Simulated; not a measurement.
# O10V4Na2, r2SCAN: a self-consistent calculation at fixed positions

Program: an electronic-structure code (development build), plane waves with its own PAW datasets. The cell is strained, with displaced atoms. It was generated, and needn't be a real material.

## Input

Lengths are in Å, energies in eV and positions fractional. Keys for the starting density, mixing and convergence are left out.

```yaml
crystal:
  lattice:
    - [11.05995611, -0.03871664, 0.00703012]
    - [-0.01242075, 3.62935198, -0.02810003]
    - [0.00286387, -0.03568184, 4.55717186]
  atoms:
    - { symbol: O, position: [0.00512324, 0.98844365, 0.98802008] }
    - { symbol: O, position: [0.5048102, 0.48573806, 0.00356392] }
    - { symbol: O, position: [0.13368118, 0.01145972, 0.4612699] }
    - { symbol: O, position: [0.85955213, 0.99953271, 0.42635681] }
    - { symbol: O, position: [0.6381235, 0.48902274, 0.5630703] }
    - { symbol: O, position: [0.36075082, 0.49263921, 0.55812684] }
    - { symbol: V, position: [0.15874544, 0.98433956, 0.12227182] }
    - { symbol: V, position: [0.84825872, 0.00999709, 0.10806514] }
    - { symbol: V, position: [0.6461607, 0.48028647, 0.88795903] }
    - { symbol: V, position: [0.35131431, 0.48163187, 0.87443634] }
    - { symbol: O, position: [0.67788233, 0.00977845, 0.00072412] }
    - { symbol: O, position: [0.3279946, 0.99834791, 0.00327541] }
    - { symbol: O, position: [0.17541085, 0.50383748, 0.99379752] }
    - { symbol: O, position: [0.83165976, 0.49239249, 0.99234561] }
    - { symbol: Na, position: [0.50081697, 0.01328617, 0.35952761] }
    - { symbol: Na, position: [0.99465279, 0.49029427, 0.65199002] }
kpoints:
  mp_grid: { grid: [2, 5, 4], shift: [0.5, 0.0, 0.0] }
magnetization:
  spin_polarized: false
scf:
  occupations: { method: fermi_dirac }
  lower_state_search: "off"
hamiltonian:
  pseudopotentials: { kind: paw }
  xc: r2scan
basis:
  ecutwfc: 500
```

## Result

- Free energy: -20343.3721 eV per cell, -1271.4608 eV per atom (its zero depends on the PAW datasets)
- Energy extrapolated to zero smearing: -20343.3025 eV per cell
- Valence electrons: 130
- k-points at the start of the run: 20
- Spin: not polarised

Electrons near each atom are the smooth valence density's integral over a sphere (radii in Å: O 0.95, V 1.40, Na 1.40). The spheres may overlap, only waves up to 11 Å⁻¹ are summed, and the values aren't ionic charges.

| Atom | Electrons |
|---|---|
| O 1 | 5.81 |
| O 2 | 5.94 |
| O 3 | 5.81 |
| O 4 | 6.02 |
| O 5 | 5.97 |
| O 6 | 6.06 |
| V 7 | 14.42 |
| V 8 | 15.07 |
| V 9 | 15.30 |
| V 10 | 15.05 |
| O 11 | 5.84 |
| O 12 | 5.82 |
| O 13 | 5.80 |
| O 14 | 5.81 |
| Na 15 | 8.32 |
| Na 16 | 8.36 |

Long-wave Fourier components of the smooth valence density, as the integral over the cell of the density times exp(-iG·r), in electrons:

| h k l | d, Å | Re | Im |
|---|---|---|---|
| 1 0 0 | 11.060 | -0.65 | 0.00 |
| 2 0 0 | 5.530 | -3.47 | 0.42 |
| 0 0 1 | 4.557 | 33.5 | 1.64 |
| 1 0 1 | 4.215 | 0.39 | -6.81 |
| 1 0 -1 | 4.211 | -0.30 | 8.27 |
| 3 0 0 | 3.687 | -0.60 | 2.06 |
| 0 1 0 | 3.629 | 0.02 | -4.30 |
| 2 0 1 | 3.519 | -15.7 | 1.59 |
| 2 0 -1 | 3.515 | -15.4 | -1.10 |
| 1 -1 0 | 3.455 | 18.1 | -2.85 |
| 1 1 0 | 3.441 | 21.6 | 2.31 |
| 2 -1 0 | 3.044 | -2.40 | 0.09 |
| 2 1 0 | 3.024 | -0.89 | -0.60 |
| 3 0 1 | 2.868 | -0.14 | 37.7 |

This state isn't known to be the ground state.
